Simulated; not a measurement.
# Rh2Ge2, r2SCAN: a self-consistent calculation at fixed positions

Program: an electronic-structure code (development build), plane waves with its own PAW datasets. The cell is a crystal's, with a point defect. It was generated, and needn't be a real material.

## Input

Lengths are in Å, energies in eV and positions fractional. Keys for the starting density, mixing and convergence are left out.

```yaml
crystal:
  lattice:
    - [0.014106, 4.173535, -0.009974]
    - [4.194062, 0.014106, 0.051387]
    - [2.039897, 2.106279, -5.153276]
  atoms:
    - { symbol: Rh, position: [0.747452, 0.242399, 0.508656] }
    - { symbol: Rh, position: [0.246726, 0.765187, 0.514066] }
    - { symbol: Ge, position: [0.395126, 0.380499, 0.243973] }
    - { symbol: Ge, position: [0.633818, 0.64776, 0.741316] }
kpoints:
  mp_grid: { grid: [5, 5, 4], shift: [0.0, 0.5, 0.5] }
magnetization:
  spin_polarized: false
scf:
  occupations: { method: fermi_dirac }
  lower_state_search: "off"
hamiltonian:
  pseudopotentials: { kind: paw }
  xc: r2scan
basis:
  ecutwfc: 500
```

## Result

- Free energy: -21437.0652 eV per cell, -5359.2663 eV per atom (its zero depends on the PAW datasets)
- Energy extrapolated to zero smearing: -21437.0428 eV per cell
- Valence electrons: 62
- k-points at the start of the run: 50
- Spin: not polarised

Electrons near each atom are the smooth valence density's integral over a sphere (radii in Å: Rh 1.40, Ge 1.40). The spheres may overlap, only waves up to 11 Å⁻¹ are summed, and the values aren't ionic charges.

| Atom | Electrons |
|---|---|
| Rh 1 | 16.37 |
| Rh 2 | 16.38 |
| Ge 3 | 13.08 |
| Ge 4 | 13.34 |

Long-wave Fourier components of the smooth valence density, as its integral over the cell times exp(-iG·r), in electrons:

| h k l | d, Å | Re | Im |
|---|---|---|---|
| 0 0 1 | 5.173 | -28.9 | 2.06 |
| 0 1 0 | 3.920 | -12.7 | 1.25 |
| 1 0 1 | 3.877 | -14.3 | 0.63 |
| 1 0 0 | 3.864 | -15.8 | 1.45 |
| 0 1 1 | 3.853 | -18.3 | 0.89 |
| 1 1 1 | 2.968 | -2.06 | -0.94 |
| 1 -1 0 | 2.948 | -1.97 | -0.93 |
| 0 1 -1 | 2.696 | 12.4 | -1.86 |
| 1 0 2 | 2.665 | 12.8 | 0.07 |
| 1 0 -1 | 2.652 | 11.9 | -1.70 |
| 0 1 2 | 2.632 | 14.2 | -0.31 |
| 1 1 0 | 2.590 | 18.3 | -0.04 |
| 0 0 2 | 2.586 | 0.86 | -4.27 |
| 1 -1 1 | 2.584 | 16.8 | -0.61 |

This state isn't known to be the ground state.
